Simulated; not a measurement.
# Ag4Hg2S4, r2SCAN: a self-consistent calculation at fixed positions

Program: an electronic-structure code (development build), plane waves with its own PAW datasets. The cell is strained, with displaced atoms. It was generated, and needn't be a real material.

## Input

Lengths are in Å, energies in eV and positions fractional. Keys for the starting density, mixing and convergence are left out.

```yaml
crystal:
  lattice:
    - [4.143309, 0.126993, -0.069732]
    - [0.251665, 7.874116, -0.171138]
    - [-2.095742, -0.195371, 6.393408]
  atoms:
    - { symbol: Ag, position: [0.595186, 0.164669, 0.399622] }
    - { symbol: Ag, position: [0.39281, 0.679636, 0.10196] }
    - { symbol: Ag, position: [0.379234, 0.837432, 0.610686] }
    - { symbol: Ag, position: [0.674481, 0.338782, 0.891415] }
    - { symbol: Hg, position: [0.991402, 0.996449, 0.007358] }
    - { symbol: Hg, position: [0.061603, 0.489921, 0.500415] }
    - { symbol: S, position: [0.126136, 0.40349, 0.248249] }
    - { symbol: S, position: [0.843671, 0.839279, 0.25502] }
    - { symbol: S, position: [0.785528, 0.6383, 0.773918] }
    - { symbol: S, position: [0.221636, 0.140331, 0.73848] }
kpoints:
  mp_grid: { grid: [5, 3, 3], shift: [0.5, 0.0, 0.5] }
magnetization:
  spin_polarized: false
scf:
  occupations: { method: fermi_dirac }
  lower_state_search: "off"
hamiltonian:
  pseudopotentials: { kind: paw }
  xc: r2scan
basis:
  ecutwfc: 500
```

## Result

- Free energy: -61692.4374 eV per cell, -6169.2437 eV per atom (its zero depends on the PAW datasets)
- Energy extrapolated to zero smearing: -61692.4371 eV per cell
- Valence electrons: 140
- k-points at the start of the run: 23
- Spin: not polarised

Electrons near each atom are the smooth valence density's integral over a sphere (radii in Å: Ag 1.40, Hg 1.40, S 1.32). The spheres may overlap, only waves up to 11 Å⁻¹ are summed, and the values aren't ionic charges.

| Atom | Electrons |
|---|---|
| Ag 1 | 17.87 |
| Ag 2 | 18.10 |
| Ag 3 | 18.11 |
| Ag 4 | 18.04 |
| Hg 5 | 18.57 |
| Hg 6 | 19.12 |
| S 7 | 6.26 |
| S 8 | 5.45 |
| S 9 | 5.38 |
| S 10 | 5.26 |

Long-wave Fourier components of the smooth valence density, as its integral over the cell times exp(-iG·r), in electrons:

| h k l | d, Å | Re | Im |
|---|---|---|---|
| 0 1 0 | 7.858 | -0.21 | 1.56 |
| 0 0 1 | 6.353 | 0.34 | 0.59 |
| 0 1 -1 | 5.043 | 5.32 | 4.00 |
| 0 1 1 | 4.843 | 8.46 | 3.44 |
| 1 0 -1 | 3.955 | 6.59 | 12.0 |
| 0 2 0 | 3.929 | -1.65 | 4.10 |
| 1 0 0 | 3.912 | -6.39 | -2.28 |
| 1 1 -1 | 3.640 | 23.4 | -11.8 |
| 1 1 0 | 3.568 | 21.4 | -1.96 |
| 1 -1 0 | 3.440 | -27.3 | 4.70 |
| 1 -1 -1 | 3.435 | 21.4 | 0.01 |
| 0 2 -1 | 3.405 | 15.5 | 0.21 |
| 0 2 1 | 3.281 | -18.4 | -0.20 |
| 0 0 2 | 3.176 | 27.4 | -0.82 |

This state isn't known to be the ground state.
